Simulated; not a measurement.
# S6Cd2P2, RPBE: a self-consistent calculation at fixed positions

Program: an electronic-structure code (development build), plane waves with its own PAW datasets. The cell is a crystal's, with a point defect. It was generated, and needn't be a real material.

## Input

Lengths are in Å, energies in eV and positions fractional. Keys for the starting density, mixing and convergence are left out.

```yaml
crystal:
  lattice:
    - [3.20529, 5.454705, 0.14997]
    - [-3.304488, 5.511977, 0.068945]
    - [-3.186848, 1.988341, 6.682608]
  atoms:
    - { symbol: S, position: [0.332649, 0.340607, 0.987426] }
    - { symbol: Cd, position: [0.663942, 0.662926, 0.01544] }
    - { symbol: P, position: [0.050789, 0.891432, 0.165525] }
    - { symbol: P, position: [0.935586, 0.12569, 0.824356] }
    - { symbol: S, position: [0.755214, 0.142525, 0.264715] }
    - { symbol: S, position: [0.095107, 0.512704, 0.253682] }
    - { symbol: S, position: [0.403203, 0.836792, 0.262041] }
    - { symbol: S, position: [0.225217, 0.863244, 0.744938] }
    - { symbol: S, position: [0.909215, 0.489168, 0.741969] }
    - { symbol: Cd, position: [0.612389, 0.164062, 0.740721] }
kpoints:
  mp_grid: { grid: [4, 4, 3], shift: [0.0, 0.0, 0.5] }
magnetization:
  spin_polarized: false
scf:
  occupations: { method: fermi_dirac }
  lower_state_search: "off"
hamiltonian:
  pseudopotentials: { kind: paw }
  xc: rpbe
basis:
  ecutwfc: 420
```

## Result

- Free energy: -23473.8536 eV per cell, -2347.3854 eV per atom (its zero depends on the PAW datasets)
- Energy extrapolated to zero smearing: -23473.7542 eV per cell
- Valence electrons: 86
- k-points at the start of the run: 26
- Spin: not polarised

Electrons near each atom are the smooth valence density's integral over a sphere (radii in Å: S 1.32, Cd 1.40, P 1.39). The spheres may overlap, only waves up to 11 Å⁻¹ are summed, and the values aren't ionic charges.

| Atom | Electrons |
|---|---|
| S 1 | 4.97 |
| Cd 2 | 18.59 |
| P 3 | 4.98 |
| P 4 | 5.62 |
| S 5 | 5.22 |
| S 6 | 5.31 |
| S 7 | 5.21 |
| S 8 | 5.26 |
| S 9 | 5.31 |
| Cd 10 | 19.01 |

Long-wave Fourier components of the smooth valence density, as its integral over the cell times exp(-iG·r), in electrons:

| h k l | d, Å | Re | Im |
|---|---|---|---|
| 0 0 1 | 6.681 | 24.5 | 11.8 |
| 0 1 1 | 5.428 | 8.56 | 18.8 |
| 1 0 0 | 5.408 | -12.9 | 19.7 |
| 1 1 0 | 5.232 | -0.29 | 1.54 |
| 0 1 0 | 4.920 | 1.53 | -0.28 |
| 1 1 1 | 4.891 | -17.5 | -8.28 |
| 1 0 -1 | 4.771 | 2.56 | 17.7 |
| 1 0 1 | 3.800 | -15.7 | 1.87 |
| 0 1 2 | 3.743 | -14.1 | 21.1 |
| 1 1 -1 | 3.626 | 3.43 | -13.8 |
| 0 0 2 | 3.341 | -14.5 | -3.18 |
| 1 1 2 | 3.299 | -13.0 | -19.9 |
| 0 1 -1 | 3.270 | -22.4 | 3.66 |
| 1 -1 -1 | 3.254 | 9.62 | 11.9 |

This state isn't known to be the ground state.
